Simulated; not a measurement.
# Na2N4P2Si, r2SCAN: a self-consistent calculation at fixed positions

Program: an electronic-structure code (development build), plane waves with its own PAW datasets. The cell is a crystal's, with a point defect. It was generated, and needn't be a real material.

## Input

Lengths are in Å, energies in eV and positions fractional. Keys for the starting density, mixing and convergence are left out.

```yaml
crystal:
  lattice:
    - [-2.575122, 2.622703, 3.745002]
    - [2.617846, -2.590778, 3.752698]
    - [2.619328, 2.634984, -3.722247]
  atoms:
    - { symbol: Na, position: [0.503, 0.490603, 0.997733] }
    - { symbol: Na, position: [0.24511, 0.761708, 0.499452] }
    - { symbol: "N", position: [0.38572, 0.233729, 0.39124] }
    - { symbol: "N", position: [0.75531, 0.132704, 0.136565] }
    - { symbol: "N", position: [0.872704, 0.021078, 0.633652] }
    - { symbol: "N", position: [0.997628, 0.613953, 0.868005] }
    - { symbol: P, position: [0.003236, 0.001852, 0.989923] }
    - { symbol: P, position: [0.749738, 0.27104, 0.505417] }
    - { symbol: Si, position: [0.869969, 0.298013, 0.933746] }
kpoints:
  mp_grid: { grid: [4, 4, 5], shift: [0.0, 0.0, 0.0] }
magnetization:
  spin_polarized: false
scf:
  occupations: { method: fermi_dirac }
  lower_state_search: "off"
hamiltonian:
  pseudopotentials: { kind: paw }
  xc: r2scan
total_charge: 1
basis:
  ecutwfc: 500
```

## Result

- Free energy: -6674.1353 eV per cell, -741.5706 eV per atom (its zero depends on the PAW datasets)
- Energy extrapolated to zero smearing: -6674.1024 eV per cell
- Valence electrons: 51
- k-points at the start of the run: 42
- Spin: not polarised

Electrons near each atom are the smooth valence density's integral over a sphere (radii in Å: Na 1.40, N 1.02, P 1.39, Si 1.40). The spheres may overlap, only waves up to 11 Å⁻¹ are summed, and the values aren't ionic charges.

| Atom | Electrons |
|---|---|
| Na 1 | 8.48 |
| Na 2 | 8.39 |
| N 3 | 5.05 |
| N 4 | 5.15 |
| N 5 | 5.50 |
| N 6 | 5.16 |
| P 7 | 6.77 |
| P 8 | 7.39 |
| Si 9 | 6.30 |

Long-wave Fourier components of the smooth valence density, as its integral over the cell times exp(-iG·r), in electrons:

| h k l | d, Å | Re | Im |
|---|---|---|---|
| 1 0 0 | 4.321 | 1.10 | 1.41 |
| 0 1 0 | 4.316 | -1.01 | -3.01 |
| 0 1 -1 | 4.287 | -3.22 | -1.81 |
| 1 0 -1 | 4.270 | 1.46 | 1.48 |
| 1 1 -1 | 3.749 | 0.34 | -1.60 |
| 0 0 1 | 3.741 | 1.24 | 1.33 |
| 1 -1 0 | 3.679 | -2.68 | -0.77 |
| 1 1 0 | 2.667 | 15.5 | 7.13 |
| 1 1 -2 | 2.630 | 13.8 | 7.81 |
| 0 2 -1 | 2.628 | 14.5 | -7.89 |
| 1 -1 1 | 2.628 | 8.22 | 1.13 |
| 2 0 -1 | 2.623 | 15.2 | -7.78 |
| 1 -1 -1 | 2.618 | 8.77 | 0.89 |
| 1 2 -1 | 2.265 | -8.96 | -9.20 |

This state isn't known to be the ground state.
